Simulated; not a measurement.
# Ir2Zr2Te2, r2SCAN with spin-orbit coupling: a self-consistent calculation at fixed positions

Program: an electronic-structure code (development build), plane waves with its own PAW datasets. The cell is a known structure type with other elements put in, at an estimated volume. It was generated, and needn't be a real material.

## Input

Lengths are in Å, energies in eV and positions fractional. Keys for the starting density, mixing and convergence are left out.

```yaml
crystal:
  lattice:
    - [3.676799, 0.0, 0.0]
    - [0.0, 3.676799, 0.0]
    - [0.0, 0.0, 9.5258]
  atoms:
    - { symbol: Ir, position: [0.0, 0.0, 0.0], spin: 1, spin_axis: [0.0, 0.0, 1.0] }
    - { symbol: Ir, position: [0.5, 0.5, 0.0], spin: -1, spin_axis: [0.0, 0.0, 1.0] }
    - { symbol: Zr, position: [0.0, 0.5, 0.23] }
    - { symbol: Zr, position: [0.5, 0.0, 0.77] }
    - { symbol: Te, position: [0.0, 0.5, 0.64] }
    - { symbol: Te, position: [0.5, 0.0, 0.36] }
kpoints:
  mp_grid: { grid: [5, 5, 2], shift: [0.0, 0.0, 0.5] }
magnetization:
  noncollinear: true
  spin_orbit: true
scf:
  occupations: { method: fermi_dirac }
hamiltonian:
  pseudopotentials: { kind: paw_fr }
  xc: r2scan
basis:
  ecutwfc: 500
```

## Result

- Free energy: -46198.8268 eV per cell, -7699.8045 eV per atom (its zero depends on the PAW datasets)
- Energy extrapolated to zero smearing: -46198.7518 eV per cell
- Valence electrons: 90
- k-points at the start of the run: 9
- Spin: spinor wavefunctions, with every site's spin moment under 0.01 μB

Electrons near each atom are the smooth valence density's integral over a sphere (radii in Å: Ir 1.40, Zr 1.40, Te 1.40). The spheres may overlap, only waves up to 11 Å⁻¹ are summed, and the values aren't ionic charges.

| Atom | Electrons |
|---|---|
| Ir 1 | 16.16 |
| Ir 2 | 16.16 |
| Zr 3 | 10.07 |
| Zr 4 | 10.07 |
| Te 5 | 14.33 |
| Te 6 | 14.33 |

Long-wave Fourier components of the smooth valence density, as its integral over the cell times exp(-iG·r), in electrons:

| h k l | d, Å | Re | Im |
|---|---|---|---|
| 0 0 1 | 9.526 | 15.8 | 0.00 |
| 0 0 2 | 4.763 | 5.60 | 0.00 |
| 0 1 1 | 3.430 | 0.00 | -2.78 |
| 0 1 -1 | 3.430 | 0.00 | 2.78 |
| 1 0 1 | 3.430 | 0.00 | 2.78 |
| 1 0 -1 | 3.430 | 0.00 | -2.78 |
| 0 0 3 | 3.175 | 33.5 | 0.00 |
| 0 1 2 | 2.910 | 0.00 | 21.0 |
| 0 1 -2 | 2.910 | 0.00 | -21.0 |
| 1 0 2 | 2.910 | 0.00 | -21.0 |
| 1 0 -2 | 2.910 | 0.00 | 21.0 |
| 1 1 0 | 2.600 | -9.14 | 0.00 |
| 1 -1 0 | 2.600 | -9.14 | 0.00 |
| 1 1 1 | 2.508 | 25.0 | 0.00 |

This state isn't known to be the ground state.
